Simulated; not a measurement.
# Cl4, a composed functional: a self-consistent calculation at fixed positions

Program: an electronic-structure code (development build), plane waves with its own PAW datasets. The cell matches entry 9008593 of the Crystallography Open Database, at 0.963 times its volume per atom.

## Input

Lengths are in Å, energies in eV and positions fractional. Keys for the starting density, mixing and convergence are left out.

```yaml
crystal:
  lattice:
    - [-3.08086318, 0.0, 2.21190177]
    - [0.0, -8.15638779, 0.0]
    - [3.08086318, 0.0, 2.21190177]
  atoms:
    - { symbol: Cl, position: [0.13, 0.9, 0.13] }
    - { symbol: Cl, position: [0.63, 0.6, 0.63] }
    - { symbol: Cl, position: [0.87, 0.1, 0.87] }
    - { symbol: Cl, position: [0.37, 0.4, 0.37] }
kpoints:
  mp_grid: { grid: [5, 3, 5], shift: [0.0, 0.5, 0.0] }
magnetization:
  spin_polarized: false
scf:
  occupations: { method: gaussian, width: 0.081 }
  lower_state_search: "off"
hamiltonian:
  pseudopotentials: { kind: paw }
  xc:
    exchange: { pbe: { weight: 1.0, kappa: 1.233, mu: 0.2653 } }
    correlation: pbe
basis:
  ecutwfc: 420
```

## Result

- Free energy: -4370.2467 eV per cell, -1092.5617 eV per atom (its zero depends on the PAW datasets)
- Energy extrapolated to zero smearing: -4370.2467 eV per cell
- Valence electrons: 28
- k-points at the start of the run: 18
- Spin: not polarised

Electrons near each atom are the smooth valence density's integral over a sphere (radii in Å: Cl 1.28). The spheres may overlap, only waves up to 11 Å⁻¹ are summed, and the values aren't ionic charges.

| Atom | Electrons |
|---|---|
| Cl 1 | 6.24 |
| Cl 2 | 6.24 |
| Cl 3 | 6.24 |
| Cl 4 | 6.24 |

Long-wave Fourier components of the smooth valence density, as its integral over the cell times exp(-iG·r), in electrons:

| h k l | d, Å | Re | Im |
|---|---|---|---|
| 0 2 0 | 4.078 | 5.91 | 0.00 |
| 0 1 1 | 3.288 | 8.41 | 0.00 |
| 0 1 -1 | 3.288 | 8.41 | 0.00 |
| 1 1 0 | 3.288 | 8.41 | 0.00 |
| 1 -1 0 | 3.288 | 8.41 | 0.00 |
| 1 0 -1 | 3.081 | 13.8 | 0.00 |
| 0 2 1 | 2.696 | 8.07 | 0.00 |
| 0 2 -1 | 2.696 | -8.07 | 0.00 |
| 1 2 0 | 2.696 | 8.07 | 0.00 |
| 1 -2 0 | 2.696 | -8.07 | 0.00 |
| 1 2 -1 | 2.458 | 3.07 | 0.00 |
| 1 -2 -1 | 2.458 | 3.07 | 0.00 |
| 1 0 1 | 2.212 | -0.32 | 0.00 |
| 0 3 1 | 2.168 | -1.98 | 0.00 |

This state isn't known to be the ground state.
